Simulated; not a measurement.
# Se8Li4Nb4, a composed functional: a self-consistent calculation at fixed positions

Program: an electronic-structure code (development build), plane waves with its own PAW datasets. The cell is a slab in vacuum. It was generated, and needn't be a real material.

## Input

Lengths are in Å, energies in eV and positions fractional. Keys for the starting density, mixing and convergence are left out.

```yaml
crystal:
  lattice:
    - [3.524013, 0.0, 0.0]
    - [1.854833, 3.167649, 0.0]
    - [0.0, 0.0, 43.39090218]
  atoms:
    - { symbol: Se, position: [0.197866, 0.501952, 0.30953984] }
    - { symbol: Se, position: [0.990548, 0.712397, 0.64259417] }
    - { symbol: Se, position: [0.462008, 0.890751, 0.47332215] }
    - { symbol: Se, position: [0.257642, 0.207294, 0.8041064] }
    - { symbol: Se, position: [0.101955, 0.545665, 0.38819484] }
    - { symbol: Se, position: [0.966465, 0.748229, 0.72252815] }
    - { symbol: Se, position: [0.563345, 0.760383, 0.22718381] }
    - { symbol: Se, position: [0.418901, 0.959126, 0.5624327] }
    - { symbol: Li, position: [0.018435, 0.066911, 0.27551798] }
    - { symbol: Li, position: [0.651081, 0.324277, 0.59810166] }
    - { symbol: Li, position: [0.744481, 0.253215, 0.43502538] }
    - { symbol: Li, position: [0.637621, 0.439947, 0.76408419] }
    - { symbol: Nb, position: [0.872206, 0.218772, 0.3587877] }
    - { symbol: Nb, position: [0.789066, 0.389112, 0.67625167] }
    - { symbol: Nb, position: [0.930019, 0.080965, 0.1958936] }
    - { symbol: Nb, position: [0.785167, 0.249974, 0.52108432] }
kpoints:
  mp_grid: { grid: [6, 6, 1], shift: [0.5, 0.5, 0.0] }
magnetization:
  spin_polarized: false
scf:
  occupations: { method: fermi_dirac, width: 0.0823 }
  lower_state_search: "off"
hamiltonian:
  pseudopotentials: { kind: paw }
  xc: { exchange: { pbe: 0.48, rpw86: 0.52 }, correlation: pbesol }
efield:
  axis: 3
  dipole_correction: true
  amplitude: -0.234
basis:
  ecutwfc: 420
```

## Result

- Free energy: -63096.7913 eV per cell, -3943.5495 eV per atom (its zero depends on the PAW datasets)
- Energy extrapolated to zero smearing: -63096.7013 eV per cell
- Valence electrons: 192
- k-points at the start of the run: 18
- Spin: not polarised

Electrons near each atom are the smooth valence density's integral over a sphere (radii in Å: Se 1.40, Li 1.40, Nb 1.40). The spheres may overlap, only waves up to 11 Å⁻¹ are summed, and the values aren't ionic charges.

| Atom | Electrons |
|---|---|
| Se 1 | 15.04 |
| Se 2 | 15.45 |
| Se 3 | 15.01 |
| Se 4 | 14.64 |
| Se 5 | 15.59 |
| Se 6 | 14.99 |
| Se 7 | 15.39 |
| Se 8 | 15.16 |
| Li 9 | 2.80 |
| Li 10 | 2.74 |
| Li 11 | 2.61 |
| Li 12 | 2.70 |
| Nb 13 | 11.53 |
| Nb 14 | 11.41 |
| Nb 15 | 11.33 |
| Nb 16 | 11.00 |

Long-wave Fourier components of the smooth valence density, as the integral over the cell of the density times exp(-iG·r), in electrons:

| h k l | d, Å | Re | Im |
|---|---|---|---|
| 0 0 1 | 43.391 | -81.5 | -2.66 |
| 0 0 2 | 21.695 | -39.4 | -3.13 |
| 0 0 3 | 14.464 | 5.93 | 2.78 |
| 0 0 4 | 10.848 | 13.8 | 4.52 |
| 0 0 5 | 8.678 | 12.3 | 4.87 |
| 0 0 6 | 7.232 | 20.6 | -23.6 |
| 0 0 7 | 6.199 | -32.9 | 15.1 |
| 0 0 8 | 5.424 | -14.5 | 8.40 |
| 0 0 9 | 4.821 | 11.2 | -4.58 |
| 0 0 10 | 4.339 | 14.6 | -1.48 |
| 0 0 11 | 3.945 | 17.0 | -32.2 |
| 0 0 12 | 3.616 | -32.7 | 54.3 |
| 0 0 13 | 3.338 | 0.35 | -13.3 |
| 0 1 0 | 3.168 | -0.42 | 8.85 |

This state isn't known to be the ground state.
